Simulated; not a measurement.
# ScF6K2Na, ωPBEh: a self-consistent calculation at fixed positions

Program: an electronic-structure code (development build), plane waves with its own PAW datasets. The cell is a known structure type with other elements put in, then strained and with its atoms displaced. It was generated, and needn't be a real material.

## Input

Lengths are in Å, energies in eV and positions fractional. Keys for the starting density, mixing and convergence are left out.

```yaml
crystal:
  lattice:
    - [-0.064608, 4.225066, 4.153186]
    - [4.176027, -0.067577, 4.156155]
    - [4.089898, 4.141907, 0.018551]
  atoms:
    - { symbol: Sc, position: [0.987585, 0.994398, 0.002451] }
    - { symbol: F, position: [0.743769, 0.239718, 0.240837] }
    - { symbol: F, position: [0.222429, 0.75963, 0.246556] }
    - { symbol: F, position: [0.243006, 0.78705, 0.747432] }
    - { symbol: F, position: [0.770402, 0.223947, 0.787168] }
    - { symbol: F, position: [0.216211, 0.235749, 0.768625] }
    - { symbol: F, position: [0.775639, 0.766973, 0.235659] }
    - { symbol: K, position: [0.253332, 0.265944, 0.249972] }
    - { symbol: K, position: [0.751347, 0.744695, 0.748306] }
    - { symbol: Na, position: [0.500606, 0.499511, 0.487478] }
kpoints:
  mp_grid: { grid: [2, 2, 2], shift: [0, 0, 0] }
magnetization:
  spin_polarized: false
scf:
  occupations: { method: fermi_dirac, width: 0.0158 }
hamiltonian:
  pseudopotentials: { kind: paw }
  xc: wpbeh
basis:
  ecutwfc: 420
```

## Result

The hybrid ran on the mesh above. Its free energy and density were then corrected to a 4×4×4 mesh, by adding the change that a PBE run showed between the two meshes.

- Free energy: -11570.4663 eV per cell, -1157.0466 eV per atom (its zero depends on the PAW datasets)
- Valence electrons: 80
- k-points at the start of the run: 8
- Spin: not polarised

Electrons near each atom are the smooth valence density's integral over a sphere (radii in Å: Sc 1.40, F 0.96, K 1.40, Na 1.40). The spheres may overlap, only waves up to 11 Å⁻¹ are summed, and the values aren't ionic charges.

| Atom | Electrons |
|---|---|
| Sc 1 | 11.05 |
| F 2 | 6.78 |
| F 3 | 6.77 |
| F 4 | 6.79 |
| F 5 | 6.82 |
| F 6 | 6.79 |
| F 7 | 6.83 |
| K 8 | 7.81 |
| K 9 | 7.81 |
| Na 10 | 8.54 |

Long-wave Fourier components of the smooth valence density, as its integral over the cell times exp(-iG·r), in electrons:

| h k l | d, Å | Re | Im |
|---|---|---|---|
| 0 1 0 | 4.881 | 4.36 | 0.18 |
| 1 0 0 | 4.876 | 4.91 | 0.72 |
| 1 1 1 | 4.778 | 8.31 | 0.00 |
| 0 0 1 | 4.750 | 3.75 | -0.93 |
| 1 0 1 | 4.215 | 15.6 | 3.34 |
| 0 1 1 | 4.163 | 15.3 | 0.74 |
| 1 1 0 | 4.145 | 15.4 | 1.67 |
| 1 -1 0 | 3.017 | 12.5 | -0.28 |
| 2 1 1 | 2.961 | 12.8 | 1.20 |
| 0 1 -1 | 2.950 | 12.2 | -3.65 |
| 1 2 1 | 2.945 | 12.5 | 1.83 |
| 1 0 -1 | 2.930 | 12.0 | 0.77 |
| 1 1 2 | 2.910 | 12.2 | 2.18 |
| 2 0 1 | 2.562 | -2.34 | 0.68 |

This state isn't known to be the ground state.
